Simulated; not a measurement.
# C2Y2Ga, a composed functional: a self-consistent calculation at fixed positions

Program: an electronic-structure code (development build), plane waves with its own PAW datasets. The cell is a known structure type with other elements put in, then strained and with its atoms displaced. It was generated, and needn't be a real material.

## Input

Lengths are in Å, energies in eV and positions fractional. Keys for the starting density, mixing and convergence are left out.

```yaml
crystal:
  lattice:
    - [1.892202, 3.28004, -0.017771]
    - [-1.91181, 3.291361, 0.029809]
    - [-0.07806, 0.011402, 6.204025]
  atoms:
    - { symbol: C, position: [0.335291, 0.333358, 0.612102] }
    - { symbol: C, position: [0.655926, 0.641254, 0.416538] }
    - { symbol: "Y", position: [0.336438, 0.330224, 0.207181] }
    - { symbol: "Y", position: [0.642222, 0.698904, 0.775298] }
    - { symbol: Ga, position: [0.956908, 0.028832, 0.997341] }
kpoints:
  mp_grid: { grid: [6, 5, 3], shift: [0.0, 0.0, 0.5] }
magnetization:
  spin_polarized: false
scf:
  occupations: { method: fermi_dirac, width: 0.0646 }
  lower_state_search: "off"
hamiltonian:
  pseudopotentials: { kind: paw }
  xc: { exchange: { rpw86: 0.38, pbe: 0.62 }, correlation: lda }
basis:
  ecutwfc: 420
```

## Result

- Free energy: -12150.7248 eV per cell, -2430.1450 eV per atom (its zero depends on the PAW datasets)
- Energy extrapolated to zero smearing: -12150.6998 eV per cell
- Valence electrons: 43
- k-points at the start of the run: 46
- Spin: not polarised

Electrons near each atom are the smooth valence density's integral over a sphere (radii in Å: C 1.06, Y 1.40, Ga 1.40). The spheres may overlap, only waves up to 11 Å⁻¹ are summed, and the values aren't ionic charges.

| Atom | Electrons |
|---|---|
| C 1 | 3.46 |
| C 2 | 3.46 |
| Y 3 | 9.29 |
| Y 4 | 9.46 |
| Ga 5 | 12.75 |

Long-wave Fourier components of the smooth valence density, as its integral over the cell times exp(-iG·r), in electrons:

| h k l | d, Å | Re | Im |
|---|---|---|---|
| 0 0 1 | 6.202 | 9.78 | 0.95 |
| 0 1 0 | 3.300 | 1.79 | -1.50 |
| 1 1 0 | 3.286 | 1.38 | 0.74 |
| 1 0 0 | 3.283 | -0.28 | 2.11 |
| 0 0 2 | 3.101 | 0.91 | -1.13 |
| 0 1 1 | 2.942 | 3.04 | -1.16 |
| 1 0 -1 | 2.926 | 15.5 | 2.37 |
| 1 1 1 | 2.908 | 15.4 | 1.14 |
| 1 1 -1 | 2.899 | 3.15 | 2.24 |
| 0 1 -1 | 2.885 | 16.8 | -2.98 |
| 1 0 1 | 2.878 | 3.43 | 1.12 |
| 0 1 2 | 2.287 | 4.59 | -0.82 |
| 1 0 -2 | 2.277 | 15.7 | 1.97 |
| 1 1 2 | 2.259 | 15.7 | 1.31 |

This state isn't known to be the ground state.
